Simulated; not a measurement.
# Cs2PdCl4, r2SCANh: a self-consistent calculation at fixed positions

Program: an electronic-structure code (development build), plane waves with its own PAW datasets. The cell is strained, with displaced atoms. It was generated, and needn't be a real material.

## Input

Lengths are in Å, energies in eV and positions fractional. Keys for the starting density, mixing and convergence are left out.

```yaml
crystal:
  lattice:
    - [7.462, -0.010781, 0.09247]
    - [-0.010781, 7.831361, -0.012936]
    - [0.058346, -0.008162, 4.790828]
  atoms:
    - { symbol: Cs, position: [0.00248, 0.545553, 0.531712] }
    - { symbol: Cs, position: [0.509349, 0.995189, 0.514847] }
    - { symbol: Pd, position: [0.015768, 0.965518, 0.033829] }
    - { symbol: Cl, position: [0.229894, 0.192742, 0.995785] }
    - { symbol: Cl, position: [0.776576, 0.212308, 0.986074] }
    - { symbol: Cl, position: [0.758022, 0.793402, 0.007689] }
    - { symbol: Cl, position: [0.247229, 0.741464, 0.029122] }
kpoints:
  mp_grid: { grid: [2, 1, 2], shift: [0, 0, 0] }
magnetization:
  spin_polarized: false
scf:
  occupations: { method: fermi_dirac }
hamiltonian:
  pseudopotentials: { kind: paw }
  xc: r2scanh
basis:
  ecutwfc: 500
```

## Result

The hybrid ran on the mesh above. Its free energy and density were then corrected to a 3×3×4 mesh, by adding the change that an r2SCAN run showed between the two meshes.

- Free energy: -22701.9974 eV per cell, -3243.1425 eV per atom (its zero depends on the PAW datasets)
- Valence electrons: 64
- k-points at the start of the run: 4
- Spin: not polarised

Electrons near each atom are the smooth valence density's integral over a sphere (radii in Å: Cs 1.40, Pd 1.40, Cl 1.28). The spheres may overlap, only waves up to 11 Å⁻¹ are summed, and the values aren't ionic charges.

| Atom | Electrons |
|---|---|
| Cs 1 | 6.68 |
| Cs 2 | 6.69 |
| Pd 3 | 17.06 |
| Cl 4 | 6.20 |
| Cl 5 | 6.14 |
| Cl 6 | 6.24 |
| Cl 7 | 6.19 |

Long-wave Fourier components of the smooth valence density, as its integral over the cell times exp(-iG·r), in electrons:

| h k l | d, Å | Re | Im |
|---|---|---|---|
| 0 1 0 | 7.831 | 21.8 | 6.17 |
| 1 0 0 | 7.460 | 18.8 | -1.35 |
| 1 -1 0 | 5.409 | 2.76 | -3.49 |
| 1 1 0 | 5.394 | 4.28 | 3.74 |
| 0 0 1 | 4.790 | 25.2 | -2.15 |
| 0 1 -1 | 4.092 | 14.9 | 4.82 |
| 0 1 1 | 4.080 | 18.9 | -1.52 |
| 1 0 1 | 4.076 | 14.1 | -3.84 |
| 1 0 -1 | 3.986 | 16.4 | 0.82 |
| 0 2 0 | 3.916 | 4.19 | 0.19 |
| 2 0 0 | 3.730 | 3.85 | -2.61 |
| 1 -1 1 | 3.622 | 19.6 | -4.92 |
| 1 1 1 | 3.609 | 21.4 | -4.03 |
| 1 1 -1 | 3.554 | 20.7 | 4.33 |

This state isn't known to be the ground state.
